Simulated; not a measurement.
# Mo2As4, r2SCAN: a self-consistent calculation at fixed positions

Program: an electronic-structure code (development build), plane waves with its own PAW datasets. The cell is strained, with displaced atoms. It was generated, and needn't be a real material.

## Input

Lengths are in Å, energies in eV and positions fractional. Keys for the starting density, mixing and convergence are left out.

```yaml
crystal:
  lattice:
    - [-0.057077, 3.286401, 0.013877]
    - [4.494928, -1.721612, -0.044303]
    - [-0.712553, 1.627892, -6.665364]
  atoms:
    - { symbol: Mo, position: [0.86387, 0.412475, 0.707935] }
    - { symbol: Mo, position: [0.149278, 0.616556, 0.319609] }
    - { symbol: As, position: [0.120631, 0.221306, 0.982472] }
    - { symbol: As, position: [0.89066, 0.755122, 0.021296] }
    - { symbol: As, position: [0.563757, 0.801196, 0.608031] }
    - { symbol: As, position: [0.399628, 0.194797, 0.407007] }
kpoints:
  mp_grid: { grid: [6, 4, 3], shift: [0.5, 0.5, 0.0] }
magnetization:
  spin_polarized: false
scf:
  occupations: { method: fermi_dirac }
  lower_state_search: "off"
hamiltonian:
  pseudopotentials: { kind: paw }
  xc: r2scan
basis:
  ecutwfc: 500
```

## Result

- Free energy: -29393.9798 eV per cell, -4898.9966 eV per atom (its zero depends on the PAW datasets)
- Energy extrapolated to zero smearing: -29393.9451 eV per cell
- Valence electrons: 88
- k-points at the start of the run: 36
- Spin: not polarised

Electrons near each atom are the smooth valence density's integral over a sphere (radii in Å: Mo 1.40, As 1.40). The spheres may overlap, only waves up to 11 Å⁻¹ are summed, and the values aren't ionic charges.

| Atom | Electrons |
|---|---|
| Mo 1 | 12.92 |
| Mo 2 | 12.83 |
| As 3 | 14.47 |
| As 4 | 14.56 |
| As 5 | 14.49 |
| As 6 | 14.35 |

Long-wave Fourier components of the smooth valence density, as the integral over the cell of the density times exp(-iG·r), in electrons:

| h k l | d, Å | Re | Im |
|---|---|---|---|
| 0 0 1 | 6.678 | -3.32 | 1.46 |
| 0 1 0 | 4.445 | -6.14 | 1.83 |
| 0 1 -1 | 3.871 | 0.91 | 0.40 |
| 0 1 1 | 3.550 | 1.60 | -1.75 |
| 0 0 2 | 3.339 | 14.4 | 1.15 |
| 1 -1 1 | 3.053 | 7.35 | -2.77 |
| 1 -1 0 | 3.019 | 3.34 | -2.00 |
| 1 0 0 | 2.996 | 7.36 | -2.93 |
| 1 0 1 | 2.945 | 10.3 | 1.64 |
| 0 1 -2 | 2.799 | -3.74 | -0.71 |
| 1 -1 2 | 2.584 | 35.2 | -2.10 |
| 1 0 -1 | 2.562 | 36.1 | 2.90 |
| 0 1 2 | 2.557 | 26.8 | -1.92 |
| 1 -1 -1 | 2.524 | 23.2 | -0.10 |

This state isn't known to be the ground state.
